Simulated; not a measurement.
# S8Tl6Sb2, PBE: a self-consistent calculation at fixed positions

Program: an electronic-structure code (development build), plane waves with its own PAW datasets. The cell is a crystal's, with a point defect. It was generated, and needn't be a real material.

## Input

Lengths are in Å, energies in eV and positions fractional. Keys for the starting density, mixing and convergence are left out.

```yaml
crystal:
  lattice:
    - [6.118497, 0.018368, 0.044691]
    - [-1.473411, 6.015704, -0.044061]
    - [-1.600652, -1.423091, 10.965017]
  atoms:
    - { symbol: S, position: [0.538475, 0.074608, 0.0679] }
    - { symbol: Tl, position: [0.038269, 0.978465, 0.478466] }
    - { symbol: Sb, position: [0.841902, 0.274131, 0.735852] }
    - { symbol: S, position: [0.975631, 0.463249, 0.592127] }
    - { symbol: Tl, position: [0.542342, 0.516727, 0.962486] }
    - { symbol: Tl, position: [0.506629, 0.537257, 0.505603] }
    - { symbol: S, position: [0.063078, 0.218819, 0.258191] }
    - { symbol: Tl, position: [0.829569, 0.880478, 0.712731] }
    - { symbol: Tl, position: [0.960955, 0.967782, 0.009528] }
    - { symbol: Sb, position: [0.686694, 0.193477, 0.258513] }
    - { symbol: S, position: [0.516768, 0.004082, 0.38377] }
    - { symbol: S, position: [0.031884, 0.402316, 0.914796] }
    - { symbol: S, position: [0.722605, 0.577031, 0.246132] }
    - { symbol: S, position: [0.233856, 0.714766, 0.21024] }
    - { symbol: S, position: [0.46654, 0.297062, 0.718783] }
    - { symbol: Tl, position: [0.312099, 0.826107, 0.775302] }
kpoints:
  mp_grid: { grid: [3, 3, 2], shift: [0.5, 0.5, 0.0] }
magnetization:
  spin_polarized: false
scf:
  occupations: { method: fermi_dirac }
  lower_state_search: "off"
hamiltonian:
  pseudopotentials: { kind: paw }
  xc: pbe
basis:
  ecutwfc: 420
```

## Result

- Free energy: -88846.0415 eV per cell, -5552.8776 eV per atom (its zero depends on the PAW datasets)
- Energy extrapolated to zero smearing: -88845.9313 eV per cell
- Valence electrons: 156
- k-points at the start of the run: 10
- Spin: not polarised

Electrons near each atom are the smooth valence density's integral over a sphere (radii in Å: S 1.32, Tl 1.40, Sb 1.40). The spheres may overlap, only waves up to 11 Å⁻¹ are summed, and the values aren't ionic charges.

| Atom | Electrons |
|---|---|
| S 1 | 5.46 |
| Tl 2 | 11.17 |
| Sb 3 | 13.84 |
| S 4 | 5.43 |
| Tl 5 | 11.20 |
| Tl 6 | 11.18 |
| S 7 | 5.31 |
| Tl 8 | 11.52 |
| Tl 9 | 11.20 |
| Sb 10 | 13.74 |
| S 11 | 5.44 |
| S 12 | 5.49 |
| S 13 | 5.20 |
| S 14 | 4.90 |
| S 15 | 5.38 |
| Tl 16 | 11.22 |

Long-wave Fourier components of the smooth valence density, as the integral over the cell of the density times exp(-iG·r), in electrons:

| h k l | d, Å | Re | Im |
|---|---|---|---|
| 0 0 1 | 10.968 | -1.88 | 13.5 |
| 0 1 0 | 5.966 | 9.81 | -8.89 |
| 1 0 0 | 5.866 | 2.31 | 23.5 |
| 1 0 -1 | 5.568 | -2.22 | -8.60 |
| 0 1 -1 | 5.562 | 7.72 | 5.13 |
| 0 0 2 | 5.484 | -13.7 | 0.29 |
| 0 1 1 | 4.970 | -7.97 | -4.94 |
| 1 0 1 | 4.851 | -0.42 | 9.18 |
| 1 -1 0 | 4.835 | 2.49 | 3.41 |
| 1 -1 -1 | 4.470 | 2.40 | -1.89 |
| 1 0 -2 | 4.382 | -7.69 | -7.29 |
| 1 -1 1 | 4.381 | -7.65 | 4.10 |
| 0 1 -2 | 4.337 | -7.09 | 13.4 |
| 0 1 2 | 3.793 | -7.05 | 12.2 |

This state isn't known to be the ground state.
